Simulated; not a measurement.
# Cl2B2N2H10, PBE: a self-consistent calculation at fixed positions

Program: an electronic-structure code (development build), plane waves with its own PAW datasets. The cell comes from a database entry, at a slightly scaled volume.

## Input

Lengths are in Å, energies in eV and positions fractional. Keys for the starting density, mixing and convergence are left out.

```yaml
crystal:
  lattice:
    - [3.374245, 2.981672, 0.0]
    - [3.374245, -2.981672, 0.0]
    - [0.0, 0.0, -8.347775]
  atoms:
    - { symbol: Cl, position: [0.65433, 0.34567, 0.15496] }
    - { symbol: Cl, position: [0.34567, 0.65433, 0.65496] }
    - { symbol: B, position: [0.8555, 0.1445, 0.9748] }
    - { symbol: B, position: [0.1445, 0.8555, 0.4748] }
    - { symbol: "N", position: [0.1028, 0.8972, 0.0465] }
    - { symbol: "N", position: [0.8972, 0.1028, 0.5465] }
    - { symbol: H, position: [0.97, 0.316, 0.908] }
    - { symbol: H, position: [0.03, 0.684, 0.408] }
    - { symbol: H, position: [0.684, 0.03, 0.908] }
    - { symbol: H, position: [0.316, 0.97, 0.408] }
    - { symbol: H, position: [0.212899, 0.787101, 0.951919] }
    - { symbol: H, position: [0.787101, 0.212899, 0.451919] }
    - { symbol: H, position: [0.011496, 0.7436, 0.116048] }
    - { symbol: H, position: [0.988504, 0.2564, 0.616048] }
    - { symbol: H, position: [0.2564, 0.988504, 0.116048] }
    - { symbol: H, position: [0.7436, 0.011496, 0.616048] }
kpoints:
  mp_grid: { grid: [4, 4, 2], shift: [0.5, 0.5, 0.0] }
magnetization:
  spin_polarized: false
scf:
  occupations: { method: methfessel_paxton, width: 0.1433 }
  lower_state_search: "off"
hamiltonian:
  pseudopotentials: { kind: paw }
  xc: pbe
basis:
  ecutwfc: 420
```

## Result

- Free energy: -3404.7517 eV per cell, -212.7970 eV per atom (its zero depends on the PAW datasets)
- Energy extrapolated to zero smearing: -3404.7517 eV per cell
- Valence electrons: 40
- k-points at the start of the run: 12
- Spin: not polarised

Electrons near each atom are the smooth valence density's integral over a sphere (radii in Å: Cl 1.28, B 1.15, N 1.02, H 0.66). The spheres may overlap, only waves up to 11 Å⁻¹ are summed, and the values aren't ionic charges.

| Atom | Electrons |
|---|---|
| Cl 1 | 6.30 |
| Cl 2 | 6.30 |
| B 3 | 3.76 |
| B 4 | 3.76 |
| N 5 | 5.58 |
| N 6 | 5.58 |
| H 7 | 0.86 |
| H 8 | 0.86 |
| H 9 | 0.86 |
| H 10 | 0.86 |
| H 11 | 0.93 |
| H 12 | 0.93 |
| H 13 | 0.93 |
| H 14 | 0.93 |
| H 15 | 0.93 |
| H 16 | 0.93 |

Long-wave Fourier components of the smooth valence density, as its integral over the cell times exp(-iG·r), in electrons:

| h k l | d, Å | Re | Im |
|---|---|---|---|
| 1 0 0 | 4.469 | 6.12 | 0.00 |
| 0 1 0 | 4.469 | 6.12 | 0.00 |
| 0 0 2 | 4.174 | 9.77 | -11.2 |
| 1 0 1 | 3.940 | 2.93 | 1.95 |
| 1 0 -1 | 3.940 | -2.93 | 1.95 |
| 0 1 1 | 3.940 | -2.93 | -1.95 |
| 0 1 -1 | 3.940 | 2.93 | -1.95 |
| 1 1 0 | 3.374 | 19.3 | 0.00 |
| 0 1 2 | 3.050 | 8.39 | 1.26 |
| 0 1 -2 | 3.050 | 8.39 | -1.26 |
| 1 0 2 | 3.050 | 8.39 | 1.26 |
| 1 0 -2 | 3.050 | 8.39 | -1.26 |
| 1 -1 0 | 2.982 | -4.25 | 0.00 |
| 1 -1 1 | 2.808 | -9.62 | -6.99 |

This state isn't known to be the ground state.
